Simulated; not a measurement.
# CePb, r2SCAN: a self-consistent calculation at fixed positions

Program: an electronic-structure code (development build), plane waves with its own PAW datasets. The cell is disordered. It was generated, and needn't be a real material.

## Input

Lengths are in Å, energies in eV and positions fractional. Keys for the starting density, mixing and convergence are left out.

```yaml
crystal:
  lattice:
    - [4.577515, 0.422094, 0.635556]
    - [-0.7034, 4.20831, -0.144241]
    - [-0.457772, -0.218946, 3.819772]
  atoms:
    - { symbol: Ce, position: [0.813468, 0.25363, 0.942303] }
    - { symbol: Pb, position: [0.287606, 0.886447, 0.414274] }
kpoints:
  mp_grid: { grid: [4, 4, 5], shift: [0.0, 0.0, 0.5] }
magnetization:
  spin_polarized: false
scf:
  occupations: { method: fermi_dirac }
  lower_state_search: standard
hamiltonian:
  pseudopotentials: { kind: paw }
  xc: r2scan
basis:
  ecutwfc: 500
```

## Result

- Free energy: -18510.9957 eV per cell, -9255.4979 eV per atom (its zero depends on the PAW datasets)
- Energy extrapolated to zero smearing: -18510.8556 eV per cell
- Valence electrons: 26
- k-points at the start of the run: 42
- Spin: not polarised

Electrons near each atom are the smooth valence density's integral over a sphere (radii in Å: Ce 1.40, Pb 1.40). The spheres may overlap, only waves up to 11 Å⁻¹ are summed, and the values aren't ionic charges.

| Atom | Electrons |
|---|---|
| Ce 1 | 9.21 |
| Pb 2 | 12.07 |

Long-wave Fourier components of the smooth valence density, as its integral over the cell times exp(-iG·r), in electrons:

| h k l | d, Å | Re | Im |
|---|---|---|---|
| 1 0 0 | 4.627 | 0.49 | -3.26 |
| 0 1 0 | 4.246 | 7.51 | -0.49 |
| 0 0 1 | 3.844 | -2.21 | -2.62 |
| 1 -1 0 | 3.255 | -11.4 | -2.78 |
| 1 1 0 | 3.015 | 7.62 | -8.49 |
| 1 0 1 | 2.968 | -2.01 | 11.4 |
| 0 1 -1 | 2.953 | -8.93 | -5.37 |
| 1 0 -1 | 2.945 | 8.10 | 8.37 |
| 0 1 1 | 2.756 | -0.82 | -10.1 |
| 1 -1 1 | 2.559 | -0.94 | 5.64 |
| 1 1 -1 | 2.425 | 2.49 | 3.53 |
| 1 -1 -1 | 2.415 | 3.41 | 2.45 |
| 1 1 1 | 2.323 | -1.83 | 2.65 |
| 2 0 0 | 2.313 | -6.50 | 4.28 |

This state isn't known to be the ground state.
